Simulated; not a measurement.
# GdB6, r2SCAN: a self-consistent calculation at fixed positions

Program: an electronic-structure code (development build), plane waves with its own PAW datasets. The cell is strained, with displaced atoms. It was generated, and needn't be a real material.

## Input

Lengths are in Å, energies in eV and positions fractional. Keys for the starting density, mixing and convergence are left out.

```yaml
crystal:
  lattice:
    - [4.077931, 0.15383, -0.069663]
    - [0.15383, 3.961668, -0.093861]
    - [-0.069663, -0.093861, 4.008024]
  atoms:
    - { symbol: Gd, position: [0.077869, 0.999487, 0.9946] }
    - { symbol: B, position: [0.214823, 0.495498, 0.539515] }
    - { symbol: B, position: [0.488032, 0.154261, 0.492842] }
    - { symbol: B, position: [0.777864, 0.565298, 0.508964] }
    - { symbol: B, position: [0.532712, 0.802915, 0.516192] }
    - { symbol: B, position: [0.463979, 0.469517, 0.232528] }
    - { symbol: B, position: [0.507088, 0.502901, 0.827331] }
kpoints:
  mp_grid: { grid: [5, 5, 5], shift: [0.5, 0.5, 0.5] }
magnetization:
  spin_polarized: true
scf:
  occupations: { method: gaussian, width: 0.0625 }
hamiltonian:
  pseudopotentials: { kind: paw }
  xc: r2scan
basis:
  ecutwfc: 500
```

## Result

- Free energy: -10284.7370 eV per cell, -1469.2481 eV per atom (its zero depends on the PAW datasets)
- Energy extrapolated to zero smearing: -10284.7355 eV per cell
- Valence electrons: 36
- k-points at the start of the run: 63
- Spin: collinear
- Total spin moment of the cell: about 6.9 μB

Electrons near each atom are the smooth valence density's integral over a sphere (radii in Å: Gd 1.40, B 1.15). The spheres may overlap, only waves up to 11 Å⁻¹ are summed, and the values aren't ionic charges. The spin moments are the program's own, from other spheres that don't overlap.

| Atom | Electrons | Spin moment, μB |
|---|---|---|
| Gd 1 | 15.74 | 6.90 |
| B 2 | 3.78 | -0.01 |
| B 3 | 3.86 | -0.01 |
| B 4 | 3.90 | 0.00 |
| B 5 | 4.44 | 0.00 |
| B 6 | 3.92 | -0.01 |
| B 7 | 3.67 | -0.01 |

Long-wave Fourier components of the smooth valence density, as the integral over the cell of the density times exp(-iG·r), in electrons:

| h k l | d, Å | Re | Im |
|---|---|---|---|
| 1 0 0 | 4.067 | 4.11 | -6.18 |
| 0 0 1 | 4.003 | 5.92 | 0.94 |
| 0 1 0 | 3.950 | 6.71 | 0.71 |
| 1 1 0 | 2.947 | 8.94 | -4.25 |
| 1 0 -1 | 2.900 | 10.3 | -5.56 |
| 0 1 -1 | 2.877 | 11.0 | -0.85 |
| 1 0 1 | 2.809 | 9.97 | -4.43 |
| 0 1 1 | 2.750 | 9.52 | -0.63 |
| 1 -1 0 | 2.733 | 10.1 | -4.28 |
| 1 1 -1 | 2.440 | 9.71 | -3.98 |
| 1 1 1 | 2.311 | 9.92 | -3.56 |
| 1 -1 1 | 2.268 | 7.66 | -3.72 |
| 1 -1 -1 | 2.247 | 7.78 | -3.87 |
| 2 0 0 | 2.034 | 4.89 | -5.54 |

This state isn't known to be the ground state.
